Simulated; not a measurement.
# Zn2Br4, PBE: a self-consistent calculation at fixed positions

Program: an electronic-structure code (development build), plane waves with its own PAW datasets. The cell is strained, with displaced atoms. It was generated, and needn't be a real material.

## Input

Lengths are in Å, energies in eV and positions fractional. Keys for the starting density, mixing and convergence are left out.

```yaml
crystal:
  lattice:
    - [6.021105, 3.419002, -0.095205]
    - [-2.021616, 3.444257, 0.000566]
    - [1.930769, 1.096679, 6.239512]
  atoms:
    - { symbol: Zn, position: [0.995651, 0.024216, 0.000428], spin: 0.1667 }
    - { symbol: Zn, position: [0.504559, 0.515279, 0.001056], spin: 0.1667 }
    - { symbol: Br, position: [0.242131, 0.515851, 0.747806], spin: 0.1667 }
    - { symbol: Br, position: [0.76152, 0.99714, 0.744471], spin: 0.1667 }
    - { symbol: Br, position: [0.242807, 0.017643, 0.240233], spin: 0.1667 }
    - { symbol: Br, position: [0.747023, 0.485057, 0.252247], spin: 0.1667 }
kpoints:
  mp_grid: { grid: [3, 5, 3], shift: [0.5, 0.0, 0.5] }
magnetization:
  spin_polarized: true
scf:
  occupations: { method: fermi_dirac, width: 0.074 }
hamiltonian:
  pseudopotentials: { kind: paw }
  xc: pbe
basis:
  ecutwfc: 420
total_charge: -1.0
```

## Result

- Free energy: -17769.9662 eV per cell, -2961.6610 eV per atom (its zero depends on the PAW datasets)
- Energy extrapolated to zero smearing: -17769.9316 eV per cell
- Valence electrons: 53
- k-points at the start of the run: 23
- Spin: collinear, with every site's spin moment under 0.01 μB

Electrons near each atom are the smooth valence density's integral over a sphere (radii in Å: Zn 1.40, Br 1.40). The spheres may overlap, only waves up to 11 Å⁻¹ are summed, and the values aren't ionic charges.

| Atom | Electrons |
|---|---|
| Zn 1 | 10.93 |
| Zn 2 | 10.93 |
| Br 3 | 6.07 |
| Br 4 | 6.08 |
| Br 5 | 6.08 |
| Br 6 | 6.08 |

Long-wave Fourier components of the smooth valence density, as its integral over the cell times exp(-iG·r), in electrons:

| h k l | d, Å | Re | Im |
|---|---|---|---|
| 1 0 0 | 6.555 | 0.85 | 0.59 |
| 0 0 1 | 6.269 | 21.5 | -0.07 |
| 1 0 1 | 5.502 | -0.02 | 0.62 |
| 0 1 0 | 3.993 | -0.10 | -0.90 |
| 1 0 -1 | 3.941 | -0.06 | -0.31 |
| 1 -1 0 | 3.431 | 17.8 | 2.19 |
| 1 1 0 | 3.390 | 18.2 | -2.18 |
| 2 0 1 | 3.387 | 17.1 | -0.10 |
| 0 1 -1 | 3.368 | 1.22 | -0.57 |
| 0 1 1 | 3.368 | -1.01 | -0.46 |
| 2 0 0 | 3.277 | 4.25 | -0.30 |
| 1 0 2 | 3.267 | -0.87 | 0.49 |
| 1 -1 1 | 3.249 | 4.32 | 1.31 |
| 1 1 1 | 3.215 | 4.35 | -2.38 |

This state isn't known to be the ground state.
